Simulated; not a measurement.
# Ti3Ag, PBE: a self-consistent calculation at fixed positions

Program: an electronic-structure code (development build), plane waves with its own PAW datasets. The cell matches entry 1509562 of the Crystallography Open Database, at 0.995 times its volume per atom.

## Input

Lengths are in Å, energies in eV and positions fractional. Keys for the starting density, mixing and convergence are left out.

```yaml
crystal:
  lattice:
    - [4.180323, 0.0, 0.0]
    - [0.0, 4.180323, 0.0]
    - [0.0, 0.0, 3.943701]
  atoms:
    - { symbol: Ti, position: [0.0, 0.5, 0.5] }
    - { symbol: Ti, position: [0.5, 0.0, 0.5] }
    - { symbol: Ag, position: [0.0, 0.0, 0.0] }
    - { symbol: Ti, position: [0.5, 0.5, 0.0] }
kpoints:
  mp_grid: { grid: [4, 4, 5], shift: [0.5, 0.5, 0.0] }
magnetization:
  spin_polarized: false
scf:
  occupations: { method: methfessel_paxton, width: 0.0434 }
  lower_state_search: "off"
hamiltonian:
  pseudopotentials: { kind: paw }
  xc: pbe
basis:
  ecutwfc: 420
```

## Result

- Free energy: -15089.1727 eV per cell, -3772.2932 eV per atom (its zero depends on the PAW datasets)
- Energy extrapolated to zero smearing: -15089.1728 eV per cell
- Valence electrons: 55
- k-points at the start of the run: 9
- Spin: not polarised

Electrons near each atom are the smooth valence density's integral over a sphere (radii in Å: Ti 1.40, Ag 1.40). The spheres may overlap, only waves up to 11 Å⁻¹ are summed, and the values aren't ionic charges.

| Atom | Electrons |
|---|---|
| Ti 1 | 10.87 |
| Ti 2 | 10.87 |
| Ag 3 | 18.33 |
| Ti 4 | 10.89 |

Long-wave Fourier components of the smooth valence density, as its integral over the cell times exp(-iG·r), in electrons:

| h k l | d, Å | Re | Im |
|---|---|---|---|
| 0 1 0 | 4.180 | 6.14 | 0.00 |
| 1 0 0 | 4.180 | 6.14 | 0.00 |
| 0 0 1 | 3.944 | 6.04 | 0.00 |
| 1 1 0 | 2.956 | 5.34 | 0.00 |
| 1 -1 0 | 2.956 | 5.34 | 0.00 |
| 0 1 1 | 2.869 | 5.22 | 0.00 |
| 0 1 -1 | 2.869 | 5.22 | 0.00 |
| 1 0 1 | 2.869 | 5.22 | 0.00 |
| 1 0 -1 | 2.869 | 5.22 | 0.00 |
| 1 1 1 | 2.365 | 27.6 | 0.00 |
| 1 1 -1 | 2.365 | 27.6 | 0.00 |
| 1 -1 1 | 2.365 | 27.6 | 0.00 |
| 1 -1 -1 | 2.365 | 27.6 | 0.00 |
| 0 2 0 | 2.090 | 24.0 | 0.00 |

This state isn't known to be the ground state.
